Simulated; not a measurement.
# C2SH6, r2SCAN0: a self-consistent calculation at fixed positions

Program: an electronic-structure code (development build), plane waves with its own PAW datasets. The system is an isolated atom, molecule or cluster in a periodic box.

## Input

Lengths are in Å, energies in eV and positions fractional. Keys for the starting density, mixing and convergence are left out.

```yaml
crystal:
  lattice:
    - [11.341473, 0.0, 0.0]
    - [0.0, 10.15942, 0.0]
    - [0.0, 0.0, 11.952682]
  atoms:
    - { symbol: C, position: [0.428535051, 0.518439371, 0.600507794] }
    - { symbol: S, position: [0.483712465, 0.612824217, 0.48256405] }
    - { symbol: C, position: [0.564623414, 0.478689668, 0.417220021] }
    - { symbol: H, position: [0.490494693, 0.444391353, 0.62210102] }
    - { symbol: H, position: [0.418953533, 0.580958512, 0.67091223] }
    - { symbol: H, position: [0.346822793, 0.473002812, 0.581101016] }
    - { symbol: H, position: [0.653177207, 0.478950258, 0.445584967] }
    - { symbol: H, position: [0.561512972, 0.489740513, 0.32908777] }
    - { symbol: H, position: [0.522184207, 0.387175783, 0.437687528] }
kpoints:
  mp_grid: { grid: [1, 1, 1], shift: [0, 0, 0] }
magnetization:
  spin_polarized: false
scf:
  occupations: { method: fixed }
hamiltonian:
  pseudopotentials: { kind: paw }
  xc: r2scan0
basis:
  ecutwfc: 500
```

## Result

- Free energy: -1505.4903 eV per cell, -167.2767 eV per atom (its zero depends on the PAW datasets)
- Valence electrons: 20
- k-points at the start of the run: 1
- Spin: not polarised

Electrons near each atom are the smooth valence density's integral over a sphere (radii in Å: C 1.06, S 1.32, H 0.66). The spheres may overlap, only waves up to 11 Å⁻¹ are summed, and the values aren't ionic charges.

| Atom | Electrons |
|---|---|
| C 1 | 4.61 |
| S 2 | 5.68 |
| C 3 | 4.59 |
| H 4 | 0.92 |
| H 5 | 0.92 |
| H 6 | 0.92 |
| H 7 | 0.92 |
| H 8 | 0.92 |
| H 9 | 0.90 |

Long-wave Fourier components of the smooth valence density, as its integral over the cell times exp(-iG·r), in electrons:

| h k l | d, Å | Re | Im |
|---|---|---|---|
| 0 0 1 | 11.953 | -16.5 | 0.14 |
| 1 0 0 | 11.341 | -17.4 | -0.78 |
| 0 1 0 | 10.159 | -17.1 | 2.88 |
| 1 0 1 | 8.227 | 17.3 | 0.49 |
| 1 0 -1 | 8.227 | 11.4 | 0.51 |
| 0 1 1 | 7.741 | 13.4 | -2.90 |
| 0 1 -1 | 7.741 | 14.4 | -2.38 |
| 1 1 0 | 7.567 | 15.8 | -2.13 |
| 1 -1 0 | 7.567 | 13.8 | 3.31 |
| 1 1 1 | 6.394 | -15.2 | 2.23 |
| 1 1 -1 | 6.394 | -10.4 | 2.08 |
| 1 -1 1 | 6.394 | -14.5 | -2.68 |
| 1 -1 -1 | 6.394 | -7.98 | -3.04 |
| 0 0 2 | 5.976 | 8.51 | 0.35 |

This state isn't known to be the ground state.
